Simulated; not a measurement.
# Si4Ba2, r2SCAN: a self-consistent calculation at fixed positions

Program: an electronic-structure code (development build), plane waves with its own PAW datasets. The cell is strained, with displaced atoms. It was generated, and needn't be a real material.

## Input

Lengths are in Å, energies in eV and positions fractional. Keys for the starting density, mixing and convergence are left out.

```yaml
crystal:
  lattice:
    - [6.151047, 3.729299, -0.121047]
    - [-1.938566, 3.535684, -0.003748]
    - [-0.077243, -0.050296, 5.211636]
  atoms:
    - { symbol: Si, position: [0.165142, 0.507745, 0.437017] }
    - { symbol: Si, position: [0.670296, 0.015084, 0.431432] }
    - { symbol: Si, position: [0.338799, 0.008054, 0.564305] }
    - { symbol: Si, position: [0.829353, 0.487218, 0.568226] }
    - { symbol: Ba, position: [0.00211, 0.00582, 0.999616] }
    - { symbol: Ba, position: [0.498482, 0.515021, 0.982238] }
kpoints:
  mp_grid: { grid: [3, 5, 4], shift: [0.5, 0.0, 0.5] }
magnetization:
  spin_polarized: false
scf:
  occupations: { method: fermi_dirac, width: 0.07 }
  lower_state_search: "off"
hamiltonian:
  pseudopotentials: { kind: paw }
  xc: r2scan
basis:
  ecutwfc: 500
```

## Result

- Free energy: -14487.5366 eV per cell, -2414.5894 eV per atom (its zero depends on the PAW datasets)
- Energy extrapolated to zero smearing: -14487.5217 eV per cell
- Valence electrons: 36
- k-points at the start of the run: 30
- Spin: not polarised

Electrons near each atom are the smooth valence density's integral over a sphere (radii in Å: Si 1.40, Ba 1.40). The spheres may overlap, only waves up to 11 Å⁻¹ are summed, and the values aren't ionic charges.

| Atom | Electrons |
|---|---|
| Si 1 | 3.33 |
| Si 2 | 3.37 |
| Si 3 | 3.35 |
| Si 4 | 3.37 |
| Ba 5 | 7.43 |
| Ba 6 | 7.44 |

Long-wave Fourier components of the smooth valence density, as the integral over the cell of the density times exp(-iG·r), in electrons:

| h k l | d, Å | Re | Im |
|---|---|---|---|
| 1 0 0 | 7.183 | -0.08 | -0.03 |
| 0 0 1 | 5.209 | 3.67 | 0.78 |
| 1 0 -1 | 4.288 | 0.06 | 0.47 |
| 1 0 1 | 4.150 | 0.08 | -0.77 |
| 0 1 0 | 4.028 | 0.01 | -0.06 |
| 2 0 0 | 3.592 | 5.66 | 0.00 |
| 1 1 0 | 3.581 | 5.87 | -0.49 |
| 1 -1 0 | 3.450 | 5.15 | 0.47 |
| 0 1 -1 | 3.188 | 0.04 | 0.90 |
| 0 1 1 | 3.186 | 0.05 | -0.05 |
| 2 0 -1 | 3.006 | 10.6 | -0.44 |
| 1 1 -1 | 2.976 | 6.66 | -0.83 |
| 1 1 1 | 2.926 | 9.77 | -0.20 |
| 2 0 1 | 2.910 | 6.58 | 0.33 |

This state isn't known to be the ground state.
